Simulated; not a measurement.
# GaN2Br2, r2SCAN: a self-consistent calculation at fixed positions

Program: an electronic-structure code (development build), plane waves with its own PAW datasets. The cell is a known structure type with other elements put in, then strained and with its atoms displaced. It was generated, and needn't be a real material.

## Input

Lengths are in Å, energies in eV and positions fractional. Keys for the starting density, mixing and convergence are left out.

```yaml
crystal:
  lattice:
    - [4.160857, 4.380948, -0.001702]
    - [4.140357, -4.360447, -0.080233]
    - [0.039578, -0.037934, -4.172518]
  atoms:
    - { symbol: Ga, position: [0.981946, 0.974127, 0.06689] }
    - { symbol: "N", position: [0.259581, 0.730003, 0.001582] }
    - { symbol: "N", position: [0.748346, 0.232938, 0.958712] }
    - { symbol: Br, position: [0.240133, 0.243856, 0.492922] }
    - { symbol: Br, position: [0.774365, 0.771382, 0.451263] }
kpoints:
  mp_grid: { grid: [3, 3, 4], shift: [0.5, 0.5, 0.0] }
magnetization:
  spin_polarized: false
scf:
  occupations: { method: fermi_dirac, width: 0.0186 }
  lower_state_search: "off"
hamiltonian:
  pseudopotentials: { kind: paw }
  xc: r2scan
basis:
  ecutwfc: 500
```

## Result

- Free energy: -10134.1534 eV per cell, -2026.8307 eV per atom (its zero depends on the PAW datasets)
- Energy extrapolated to zero smearing: -10134.1399 eV per cell
- Valence electrons: 37
- k-points at the start of the run: 19
- Spin: not polarised

Electrons near each atom are the smooth valence density's integral over a sphere (radii in Å: Ga 1.40, N 1.02, Br 1.40). The spheres may overlap, only waves up to 11 Å⁻¹ are summed, and the values aren't ionic charges.

| Atom | Electrons |
|---|---|
| Ga 1 | 11.79 |
| N 2 | 4.10 |
| N 3 | 4.13 |
| Br 4 | 5.83 |
| Br 5 | 6.03 |

Long-wave Fourier components of the smooth valence density, as its integral over the cell times exp(-iG·r), in electrons:

| h k l | d, Å | Re | Im |
|---|---|---|---|
| 1 0 0 | 6.034 | 12.2 | 1.24 |
| 0 1 0 | 6.003 | 12.1 | 1.76 |
| 1 -1 0 | 4.370 | 11.6 | 0.63 |
| 0 0 1 | 4.171 | 8.63 | -4.80 |
| 1 1 0 | 4.150 | 9.29 | 4.35 |
| 0 1 1 | 3.469 | 10.4 | -2.24 |
| 1 0 1 | 3.434 | 8.05 | -3.02 |
| 1 0 -1 | 3.429 | 7.20 | 5.14 |
| 0 1 -1 | 3.384 | 5.35 | 5.55 |
| 1 -1 -1 | 3.045 | -3.32 | 6.02 |
| 2 0 0 | 3.017 | -3.00 | 2.88 |
| 0 2 0 | 3.002 | -3.09 | 1.98 |
| 1 -1 1 | 2.990 | -3.64 | -5.00 |
| 1 1 1 | 2.971 | 20.5 | 0.52 |

This state isn't known to be the ground state.
